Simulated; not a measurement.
# La2Sb2Au2, PBE: a self-consistent calculation at fixed positions

Program: an electronic-structure code (development build), plane waves with its own PAW datasets. The cell is a known structure type with other elements put in, at an estimated volume. It was generated, and needn't be a real material.

## Input

Lengths are in Å, energies in eV and positions fractional. Keys for the starting density, mixing and convergence are left out.

```yaml
crystal:
  lattice:
    - [2.400518, 4.157818, 0.0]
    - [-2.400518, 4.157818, 0.0]
    - [0.0, 0.0, 7.628923]
  atoms:
    - { symbol: La, position: [0.0, 0.0, 0.0012] }
    - { symbol: La, position: [0.0, 0.0, 0.5012] }
    - { symbol: Sb, position: [0.3333, 0.3334, 0.298] }
    - { symbol: Sb, position: [0.6666, 0.6667, 0.798] }
    - { symbol: Au, position: [0.3333, 0.3334, 0.7] }
    - { symbol: Au, position: [0.6666, 0.6667, 0.2] }
kpoints:
  mp_grid: { grid: [4, 4, 3], shift: [0.0, 0.0, 0.5] }
magnetization:
  spin_polarized: false
scf:
  occupations: { method: cold, width: 0.0248 }
  lower_state_search: "off"
hamiltonian:
  pseudopotentials: { kind: paw }
  xc: pbe
basis:
  ecutwfc: 420
```

## Result

- Free energy: -51772.4911 eV per cell, -8628.7485 eV per atom (its zero depends on the PAW datasets)
- Energy extrapolated to zero smearing: -51772.4914 eV per cell
- Valence electrons: 90
- k-points at the start of the run: 17
- Spin: not polarised

Electrons near each atom are the smooth valence density's integral over a sphere (radii in Å: La 1.40, Sb 1.40, Au 1.40). The spheres may overlap, only waves up to 11 Å⁻¹ are summed, and the values aren't ionic charges.

| Atom | Electrons |
|---|---|
| La 1 | 8.27 |
| La 2 | 8.27 |
| Sb 3 | 13.21 |
| Sb 4 | 13.21 |
| Au 5 | 17.90 |
| Au 6 | 17.90 |

Long-wave Fourier components of the smooth valence density, as the integral over the cell of the density times exp(-iG·r), in electrons:

| h k l | d, Å | Re | Im |
|---|---|---|---|
| 0 1 0 | 4.158 | -13.3 | 0.01 |
| 1 0 0 | 4.158 | -13.3 | -0.01 |
| 1 1 0 | 4.158 | -13.3 | 0.00 |
| 0 0 2 | 3.814 | -28.7 | -4.60 |
| 0 1 1 | 3.651 | 5.40 | 12.6 |
| 0 1 -1 | 3.651 | -5.39 | 12.6 |
| 1 0 1 | 3.651 | 5.39 | 12.6 |
| 1 0 -1 | 3.651 | -5.40 | 12.6 |
| 1 1 1 | 3.651 | -5.40 | -12.6 |
| 1 1 -1 | 3.651 | 5.40 | -12.6 |
| 0 1 2 | 2.811 | 22.8 | 1.59 |
| 0 1 -2 | 2.811 | 22.8 | -1.60 |
| 1 0 2 | 2.811 | 22.8 | 1.60 |
| 1 0 -2 | 2.811 | 22.8 | -1.59 |

This state isn't known to be the ground state.
